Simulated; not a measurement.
# Li4Pb2Zr, a composed functional: a self-consistent calculation at fixed positions

Program: an electronic-structure code (development build), plane waves with its own PAW datasets. The cell is a known structure type with other elements put in, then strained and with its atoms displaced. It was generated, and needn't be a real material.

## Input

Lengths are in Å, energies in eV and positions fractional. Keys for the starting density, mixing and convergence are left out.

```yaml
crystal:
  lattice:
    - [5.199677, -0.031194, -0.119316]
    - [-2.626854, 4.518157, 0.012973]
    - [-2.762014, 1.447248, 6.868145]
  atoms:
    - { symbol: Li, position: [0.789252, 0.191261, 0.378485] }
    - { symbol: Li, position: [0.228692, 0.770756, 0.656203] }
    - { symbol: Li, position: [0.969364, 0.108329, 0.790615] }
    - { symbol: Li, position: [0.087076, 0.957134, 0.221287] }
    - { symbol: Pb, position: [0.665041, 0.379962, 0.908357] }
    - { symbol: Pb, position: [0.373463, 0.680746, 0.118212] }
    - { symbol: Zr, position: [0.494192, 0.446448, 0.513898] }
kpoints:
  mp_grid: { grid: [3, 2, 2], shift: [0, 0, 0] }
magnetization:
  spin_polarized: false
scf:
  occupations: { method: gaussian, width: 0.0167 }
hamiltonian:
  pseudopotentials: { kind: paw }
  xc:
    exchange: pbe
    correlation: pbe
    exx: { coeff: 0.153, omega: 0.163 }
basis:
  ecutwfc: 420
```

## Result

The hybrid ran on the mesh above. Its free energy and density were then corrected to a 4×4×3 mesh, by adding the change that a PBE run showed between the two meshes.

- Free energy: -28820.1434 eV per cell, -4117.1633 eV per atom (its zero depends on the PAW datasets)
- Valence electrons: 52
- k-points at the start of the run: 8
- Spin: not polarised

Electrons near each atom are the smooth valence density's integral over a sphere (radii in Å: Li 1.40, Pb 1.40, Zr 1.40). The spheres may overlap, only waves up to 11 Å⁻¹ are summed, and the values aren't ionic charges.

| Atom | Electrons |
|---|---|
| Li 1 | 2.58 |
| Li 2 | 2.57 |
| Li 3 | 2.53 |
| Li 4 | 2.52 |
| Pb 5 | 12.14 |
| Pb 6 | 12.13 |
| Zr 7 | 9.95 |

Long-wave Fourier components of the smooth valence density, as its integral over the cell times exp(-iG·r), in electrons:

| h k l | d, Å | Re | Im |
|---|---|---|---|
| 0 0 1 | 6.818 | 6.69 | -0.38 |
| 1 -1 -1 | 4.445 | -19.6 | -0.64 |
| 0 1 0 | 4.416 | -14.6 | -1.14 |
| 1 0 0 | 4.327 | -15.5 | 0.42 |
| 1 0 -1 | 4.177 | 6.50 | 0.42 |
| 1 -1 0 | 4.094 | 0.84 | -1.93 |
| 0 1 1 | 4.089 | 6.95 | 1.01 |
| 1 -1 -2 | 3.439 | -8.85 | -4.85 |
| 0 1 -1 | 3.414 | -9.00 | 5.18 |
| 0 0 2 | 3.409 | 6.37 | -1.44 |
| 1 0 1 | 3.288 | -7.43 | 2.65 |
| 1 0 -2 | 3.097 | 4.48 | 0.02 |
| 0 1 2 | 2.996 | 4.30 | -3.88 |
| 1 -1 1 | 2.991 | 1.03 | 1.15 |

This state isn't known to be the ground state.
